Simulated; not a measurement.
# Cd2V6, a composed functional: a self-consistent calculation at fixed positions

Program: an electronic-structure code (development build), plane waves with its own PAW datasets. The cell is strained, with displaced atoms. It was generated, and needn't be a real material.

## Input

Lengths are in Å, energies in eV and positions fractional. Keys for the starting density, mixing and convergence are left out.

```yaml
crystal:
  lattice:
    - [10.170062, -0.053498, 0.005047]
    - [-0.026749, 4.997004, -0.009817]
    - [0.002523, -0.009817, 4.990608]
  atoms:
    - { symbol: Cd, position: [0.003486, 0.980231, 0.006354] }
    - { symbol: Cd, position: [0.493585, 0.980243, 0.988855] }
    - { symbol: V, position: [0.247244, 0.014465, 0.530262] }
    - { symbol: V, position: [0.742634, 0.030653, 0.530641] }
    - { symbol: V, position: [0.001789, 0.549622, 0.513618] }
    - { symbol: V, position: [0.490339, 0.54818, 0.548487] }
    - { symbol: V, position: [0.261298, 0.523476, 0.973972] }
    - { symbol: V, position: [0.760458, 0.549791, 0.014528] }
kpoints:
  mp_grid: { grid: [2, 4, 4], shift: [0.0, 0.0, 0.5] }
magnetization:
  spin_polarized: false
scf:
  occupations: { method: fermi_dirac }
  lower_state_search: "off"
hamiltonian:
  pseudopotentials: { kind: paw }
  xc: { exchange: pbe, correlation: pbe }
basis:
  ecutwfc: 420
```

## Result

- Free energy: -33964.0685 eV per cell, -4245.5086 eV per atom (its zero depends on the PAW datasets)
- Energy extrapolated to zero smearing: -33963.5862 eV per cell
- Valence electrons: 118
- k-points at the start of the run: 16
- Spin: not polarised

Electrons near each atom are the smooth valence density's integral over a sphere (radii in Å: Cd 1.40, V 1.40). The spheres may overlap, only waves up to 11 Å⁻¹ are summed, and the values aren't ionic charges.

| Atom | Electrons |
|---|---|
| Cd 1 | 18.53 |
| Cd 2 | 18.55 |
| V 3 | 11.41 |
| V 4 | 11.39 |
| V 5 | 11.40 |
| V 6 | 11.43 |
| V 7 | 11.43 |
| V 8 | 11.40 |

Long-wave Fourier components of the smooth valence density, as its integral over the cell times exp(-iG·r), in electrons:

| h k l | d, Å | Re | Im |
|---|---|---|---|
| 1 0 0 | 10.170 | -0.39 | -2.10 |
| 2 0 0 | 5.085 | 12.7 | 3.32 |
| 0 1 0 | 4.997 | 13.7 | 12.7 |
| 0 0 1 | 4.991 | 13.3 | 9.66 |
| 1 -1 0 | 4.504 | 0.09 | -0.34 |
| 1 0 1 | 4.482 | 2.70 | -4.47 |
| 1 0 -1 | 4.479 | -3.06 | 4.10 |
| 1 1 0 | 4.466 | -0.46 | 0.21 |
| 2 -1 0 | 3.583 | 12.8 | -11.6 |
| 2 0 1 | 3.563 | 11.6 | 3.10 |
| 2 0 -1 | 3.560 | 12.2 | 3.57 |
| 2 1 0 | 3.545 | 10.6 | 3.65 |
| 0 1 -1 | 3.538 | 11.7 | 5.11 |
| 0 1 1 | 3.524 | 10.5 | 4.63 |

This state isn't known to be the ground state.
